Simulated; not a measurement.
# H, a composed functional: a self-consistent calculation at fixed positions

Program: an electronic-structure code (development build), plane waves with its own PAW datasets. The system is an isolated atom, molecule or cluster in a periodic box.

## Input

Lengths are in Å, energies in eV and positions fractional. Keys for the starting density, mixing and convergence are left out.

```yaml
crystal:
  lattice:
    - [7.525833, 0.0, 0.0]
    - [0.0, 7.525833, 0.0]
    - [0.0, 0.0, 7.525833]
  atoms:
    - { symbol: H, position: [0.5, 0.5, 0.5], spin: 1.0 }
kpoints:
  mp_grid: { grid: [1, 1, 1], shift: [0, 0, 0] }
magnetization:
  spin_polarized: true
scf:
  occupations: { method: gaussian, width: 0.0357 }
hamiltonian:
  pseudopotentials: { kind: paw }
  xc:
    exchange: pbe
    correlation: pbe
    exx: { coeff: 0.185, omega: 0.19 }
basis:
  ecutwfc: 420
```

## Result

- Free energy: -13.6266 eV per cell, -13.6266 eV per atom (its zero depends on the PAW datasets)
- Valence electrons: 1
- k-points at the start of the run: 1
- Spin: collinear
- Total spin moment of the cell: about 1.0 μB

Electrons near each atom are the smooth valence density's integral over a sphere (radii in Å: H 0.66). The spheres may overlap, only waves up to 11 Å⁻¹ are summed, and the values aren't ionic charges. The spin moments are the program's own, from other spheres that don't overlap.

| Atom | Electrons | Spin moment, μB |
|---|---|---|
| H 1 | 0.45 | 1.00 |

Long-wave Fourier components of the smooth valence density, as its integral over the cell times exp(-iG·r), in electrons:

| h k l | d, Å | Re | Im |
|---|---|---|---|
| 0 0 1 | 7.526 | -0.90 | 0.00 |
| 0 1 0 | 7.526 | -0.90 | 0.00 |
| 1 0 0 | 7.526 | -0.90 | 0.00 |
| 0 1 1 | 5.322 | 0.82 | 0.00 |
| 0 1 -1 | 5.322 | 0.82 | 0.00 |
| 1 0 1 | 5.322 | 0.82 | 0.00 |
| 1 0 -1 | 5.322 | 0.82 | 0.00 |
| 1 1 0 | 5.322 | 0.82 | 0.00 |
| 1 -1 0 | 5.322 | 0.82 | 0.00 |
| 1 1 1 | 4.345 | -0.75 | 0.00 |
| 1 1 -1 | 4.345 | -0.75 | 0.00 |
| 1 -1 1 | 4.345 | -0.75 | 0.00 |
| 1 -1 -1 | 4.345 | -0.75 | 0.00 |
| 0 0 2 | 3.763 | 0.69 | 0.00 |

This state isn't known to be the ground state.
